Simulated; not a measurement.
# Sn2LaNi2, RPBE: a self-consistent calculation at fixed positions

Program: an electronic-structure code (development build), plane waves with its own PAW datasets. The cell is strained, with displaced atoms. It was generated, and needn't be a real material.

## Input

Lengths are in Å, energies in eV and positions fractional. Keys for the starting density, mixing and convergence are left out.

```yaml
crystal:
  lattice:
    - [-0.089981, 4.551096, -0.084771]
    - [4.493512, -0.089981, 0.034717]
    - [2.162115, 2.327376, -5.331562]
  atoms:
    - { symbol: Sn, position: [0.353775, 0.417028, 0.279169] }
    - { symbol: Sn, position: [0.672856, 0.64372, 0.723951] }
    - { symbol: La, position: [0.015016, 0.014616, 0.988264] }
    - { symbol: Ni, position: [0.72058, 0.227374, 0.53261], spin: 2, spin_axis: [-0.04032, -0.28781, -0.95684] }
    - { symbol: Ni, position: [0.22191, 0.76446, 0.508101], spin: 2, spin_axis: [-0.57483, -0.12212, -0.80911] }
kpoints:
  mp_grid: { grid: [5, 4, 4], shift: [0.0, 0.0, 0.5] }
magnetization:
  noncollinear: true
  spin_orbit: false
scf:
  occupations: { method: fermi_dirac }
hamiltonian:
  pseudopotentials: { kind: paw }
  xc: rpbe
basis:
  ecutwfc: 420
```

## Result

- Free energy: -30016.6976 eV per cell, -6003.3395 eV per atom (its zero depends on the PAW datasets)
- Energy extrapolated to zero smearing: -30016.6298 eV per cell
- Valence electrons: 75
- k-points at the start of the run: 40
- Spin: spinor wavefunctions, with every site's spin moment under 0.01 μB

Electrons near each atom are the smooth valence density's integral over a sphere (radii in Å: Sn 1.40, La 1.40, Ni 1.38). The spheres may overlap, only waves up to 11 Å⁻¹ are summed, and the values aren't ionic charges.

| Atom | Electrons |
|---|---|
| Sn 1 | 12.41 |
| Sn 2 | 12.55 |
| La 3 | 8.14 |
| Ni 4 | 17.62 |
| Ni 5 | 17.75 |

Long-wave Fourier components of the smooth valence density, as its integral over the cell times exp(-iG·r), in electrons:

| h k l | d, Å | Re | Im |
|---|---|---|---|
| 0 0 1 | 5.303 | -28.7 | 4.78 |
| 1 0 1 | 4.235 | -11.2 | 1.18 |
| 0 1 0 | 4.156 | -5.53 | 2.48 |
| 1 0 0 | 4.125 | -5.02 | 0.31 |
| 0 1 1 | 4.114 | -5.37 | 2.11 |
| 1 -1 0 | 3.260 | -6.71 | -2.59 |
| 1 1 1 | 3.134 | -7.37 | -7.45 |
| 1 0 2 | 2.841 | 19.8 | -1.39 |
| 1 -1 1 | 2.823 | 31.3 | 1.14 |
| 0 1 -1 | 2.797 | 10.1 | -3.50 |
| 0 1 2 | 2.759 | 16.2 | -2.52 |
| 1 0 -1 | 2.743 | 19.1 | -0.95 |
| 1 -1 -1 | 2.733 | 21.6 | 6.23 |
| 1 1 2 | 2.716 | 26.2 | -0.49 |

This state isn't known to be the ground state.
